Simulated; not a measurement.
# NaBeH3TlMo, a composed functional: a self-consistent calculation at fixed positions

Program: an electronic-structure code (development build), plane waves with its own PAW datasets. The cell is a stack of two films. It was generated, and needn't be a real material.

## Input

Lengths are in Å, energies in eV and positions fractional. Keys for the starting density, mixing and convergence are left out.

```yaml
crystal:
  lattice:
    - [3.286004, -0.019471, 0.083193]
    - [-0.019471, 3.369791, 0.08291]
    - [0.190128, 0.189481, 7.576891]
  atoms:
    - { symbol: Na, position: [0.58218, 0.789159, 0.285043] }
    - { symbol: Be, position: [0.174299, 0.240502, 0.093016] }
    - { symbol: H, position: [0.099693, 0.823886, 0.109526] }
    - { symbol: H, position: [0.180204, 0.329055, 0.271228] }
    - { symbol: H, position: [0.632057, 0.308264, 0.097407] }
    - { symbol: Tl, position: [0.69028, 0.359398, 0.575999] }
    - { symbol: Mo, position: [0.139754, 0.897319, 0.834287] }
kpoints:
  mp_grid: { grid: [6, 5, 3], shift: [0.0, 0.0, 0.5] }
magnetization:
  spin_polarized: false
scf:
  occupations: { method: fermi_dirac, width: 0.0157 }
  lower_state_search: "off"
hamiltonian:
  pseudopotentials: { kind: paw }
  xc: { exchange: { b88: 0.85, pbe: 0.15 }, correlation: pbesol }
basis:
  ecutwfc: 420
```

## Result

- Free energy: -18101.2593 eV per cell, -2585.8942 eV per atom (its zero depends on the PAW datasets)
- Energy extrapolated to zero smearing: -18101.2559 eV per cell
- Valence electrons: 41
- k-points at the start of the run: 46
- Spin: not polarised

Electrons near each atom are the smooth valence density's integral over a sphere (radii in Å: Na 1.40, Be 1.31, H 0.66, Tl 1.40, Mo 1.40). The spheres may overlap, only waves up to 11 Å⁻¹ are summed, and the values aren't ionic charges.

| Atom | Electrons |
|---|---|
| Na 1 | 8.59 |
| Be 2 | 2.61 |
| H 3 | 0.72 |
| H 4 | 0.71 |
| H 5 | 0.68 |
| Tl 6 | 11.42 |
| Mo 7 | 12.35 |

Long-wave Fourier components of the smooth valence density, as its integral over the cell times exp(-iG·r), in electrons:

| h k l | d, Å | Re | Im |
|---|---|---|---|
| 0 0 1 | 7.563 | -2.99 | 4.98 |
| 0 0 2 | 3.781 | -6.21 | 2.13 |
| 0 1 0 | 3.366 | 3.34 | 4.26 |
| 1 0 0 | 3.283 | -2.69 | 2.74 |
| 0 1 1 | 3.134 | 10.9 | 7.48 |
| 1 0 1 | 3.069 | 10.8 | -1.64 |
| 0 1 -1 | 3.020 | 3.07 | 3.21 |
| 1 0 -1 | 2.957 | 1.73 | -17.7 |
| 0 1 2 | 2.579 | -15.4 | -1.71 |
| 1 0 2 | 2.544 | 8.61 | 5.98 |
| 0 0 3 | 2.521 | -3.64 | 9.62 |
| 0 1 -2 | 2.454 | 3.78 | -16.5 |
| 1 0 -2 | 2.419 | -5.16 | 0.32 |
| 1 -1 0 | 2.366 | -0.25 | -4.95 |

This state isn't known to be the ground state.
